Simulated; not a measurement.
# Na2Sb4, r2SCAN: a self-consistent calculation at fixed positions

Program: an electronic-structure code (development build), plane waves with its own PAW datasets. The cell is a known structure type with other elements put in, then strained and with its atoms displaced. It was generated, and needn't be a real material.

## Input

Lengths are in Å, energies in eV and positions fractional. Keys for the starting density, mixing and convergence are left out.

```yaml
crystal:
  lattice:
    - [0.001372, 4.399596, 0.015606]
    - [4.443769, 0.001372, 0.013171]
    - [2.199771, 2.173469, -7.677078]
  atoms:
    - { symbol: Na, position: [0.040341, 0.948276, 0.012681] }
    - { symbol: Na, position: [0.800607, 0.176732, 0.503379] }
    - { symbol: Sb, position: [0.423413, 0.397902, 0.200312] }
    - { symbol: Sb, position: [0.195883, 0.636132, 0.653199] }
    - { symbol: Sb, position: [0.351982, 0.816643, 0.298833] }
    - { symbol: Sb, position: [0.576697, 0.620911, 0.818715] }
kpoints:
  mp_grid: { grid: [4, 4, 3], shift: [0.5, 0.5, 0.0] }
magnetization:
  spin_polarized: false
scf:
  occupations: { method: fermi_dirac }
  lower_state_search: "off"
hamiltonian:
  pseudopotentials: { kind: paw }
  xc: r2scan
basis:
  ecutwfc: 500
```

## Result

- Free energy: -28968.6121 eV per cell, -4828.1020 eV per atom (its zero depends on the PAW datasets)
- Energy extrapolated to zero smearing: -28968.5715 eV per cell
- Valence electrons: 78
- k-points at the start of the run: 24
- Spin: not polarised

Electrons near each atom are the smooth valence density's integral over a sphere (radii in Å: Na 1.40, Sb 1.40). The spheres may overlap, only waves up to 11 Å⁻¹ are summed, and the values aren't ionic charges.

| Atom | Electrons |
|---|---|
| Na 1 | 8.27 |
| Na 2 | 8.29 |
| Sb 3 | 13.70 |
| Sb 4 | 13.44 |
| Sb 5 | 13.74 |
| Sb 6 | 13.41 |

Long-wave Fourier components of the smooth valence density, as its integral over the cell times exp(-iG·r), in electrons:

| h k l | d, Å | Re | Im |
|---|---|---|---|
| 0 0 1 | 7.691 | -2.04 | -2.87 |
| 0 1 0 | 4.276 | -9.53 | 15.4 |
| 0 1 1 | 4.262 | -9.87 | -7.36 |
| 1 0 0 | 4.238 | -13.3 | -14.3 |
| 1 0 1 | 4.222 | -12.3 | 9.71 |
| 0 0 2 | 3.846 | -13.6 | -3.47 |
| 0 1 -1 | 3.368 | 9.37 | 10.9 |
| 1 0 -1 | 3.351 | 6.62 | -8.18 |
| 0 1 2 | 3.348 | 12.7 | -7.10 |
| 1 0 2 | 3.327 | 14.6 | 5.90 |
| 1 1 1 | 3.127 | 0.17 | -5.80 |
| 1 -1 0 | 3.126 | 1.25 | 7.53 |
| 1 1 0 | 2.906 | 28.0 | 1.00 |
| 1 -1 -1 | 2.896 | 27.8 | -10.3 |

This state isn't known to be the ground state.
